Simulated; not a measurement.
# H4Pb2Hf2S8, a composed functional: a self-consistent calculation at fixed positions

Program: an electronic-structure code (development build), plane waves with its own PAW datasets. The cell is a known structure type with other elements put in, then strained and with its atoms displaced. It was generated, and needn't be a real material.

## Input

Lengths are in Å, energies in eV and positions fractional. Keys for the starting density, mixing and convergence are left out.

```yaml
crystal:
  lattice:
    - [0.01404, 7.53829, 0.014165]
    - [7.067044, -3.755943, 0.085145]
    - [1.949335, -0.007129, -5.728559]
  atoms:
    - { symbol: H, position: [0.661442, 0.516098, 0.744321] }
    - { symbol: H, position: [0.116819, 0.494165, 0.720268] }
    - { symbol: H, position: [0.37882, 0.505537, 0.239874] }
    - { symbol: H, position: [0.867591, 0.499635, 0.250856] }
    - { symbol: Pb, position: [0.617906, 0.016823, 0.756709] }
    - { symbol: Pb, position: [0.390161, 0.027046, 0.249672] }
    - { symbol: Hf, position: [0.141495, 0.013859, 0.741924] }
    - { symbol: Hf, position: [0.89969, 0.025233, 0.237796] }
    - { symbol: S, position: [0.199558, 0.184313, 0.025299] }
    - { symbol: S, position: [0.983679, 0.816281, 0.509788] }
    - { symbol: S, position: [0.819747, 0.804755, 0.008064] }
    - { symbol: S, position: [0.983941, 0.197724, 0.494595] }
    - { symbol: S, position: [0.434815, 0.219119, 0.528869] }
    - { symbol: S, position: [0.235217, 0.788521, 0.946226] }
    - { symbol: S, position: [0.546759, 0.775647, 0.466866] }
    - { symbol: S, position: [0.753172, 0.215564, 0.025891] }
kpoints:
  mp_grid: { grid: [3, 3, 3], shift: [0.0, 0.0, 0.0] }
magnetization:
  spin_polarized: false
scf:
  occupations: { method: fermi_dirac }
  lower_state_search: "off"
hamiltonian:
  pseudopotentials: { kind: paw }
  xc: { exchange: { rpw86: 0.46, b88: 0.54 }, correlation: pbe }
basis:
  ecutwfc: 420
```

## Result

- Free energy: -62825.3103 eV per cell, -3926.5819 eV per atom (its zero depends on the PAW datasets)
- Energy extrapolated to zero smearing: -62825.1687 eV per cell
- Valence electrons: 132
- k-points at the start of the run: 14
- Spin: not polarised

Electrons near each atom are the smooth valence density's integral over a sphere (radii in Å: H 0.66, Pb 1.40, Hf 1.40, S 1.32). The spheres may overlap, only waves up to 11 Å⁻¹ are summed, and the values aren't ionic charges.

| Atom | Electrons |
|---|---|
| H 1 | 0.42 |
| H 2 | 0.42 |
| H 3 | 0.42 |
| H 4 | 0.42 |
| Pb 5 | 12.08 |
| Pb 6 | 12.12 |
| Hf 7 | 24.78 |
| Hf 8 | 24.78 |
| S 9 | 5.75 |
| S 10 | 5.55 |
| S 11 | 5.40 |
| S 12 | 5.55 |
| S 13 | 5.62 |
| S 14 | 5.40 |
| S 15 | 5.16 |
| S 16 | 5.45 |

Long-wave Fourier components of the smooth valence density, as its integral over the cell times exp(-iG·r), in electrons:

| h k l | d, Å | Re | Im |
|---|---|---|---|
| 0 1 0 | 6.727 | 78.3 | -8.88 |
| 1 0 0 | 6.590 | 20.9 | -3.49 |
| 1 -1 0 | 6.563 | 21.3 | -3.10 |
| 0 0 1 | 5.753 | 0.72 | -0.17 |
| 0 1 1 | 5.248 | -1.99 | 0.17 |
| 1 -1 -1 | 4.701 | -23.2 | 3.78 |
| 1 0 1 | 4.693 | 21.0 | -1.40 |
| 1 0 -1 | 4.046 | -14.4 | 4.78 |
| 1 -1 1 | 4.029 | 15.2 | -2.40 |
| 1 1 0 | 3.862 | 15.6 | -5.24 |
| 1 -2 0 | 3.846 | 15.2 | -1.55 |
| 0 1 -1 | 3.826 | 4.42 | -0.28 |
| 2 -1 0 | 3.769 | 2.03 | -0.26 |
| 1 1 1 | 3.691 | 15.8 | -1.62 |

This state isn't known to be the ground state.
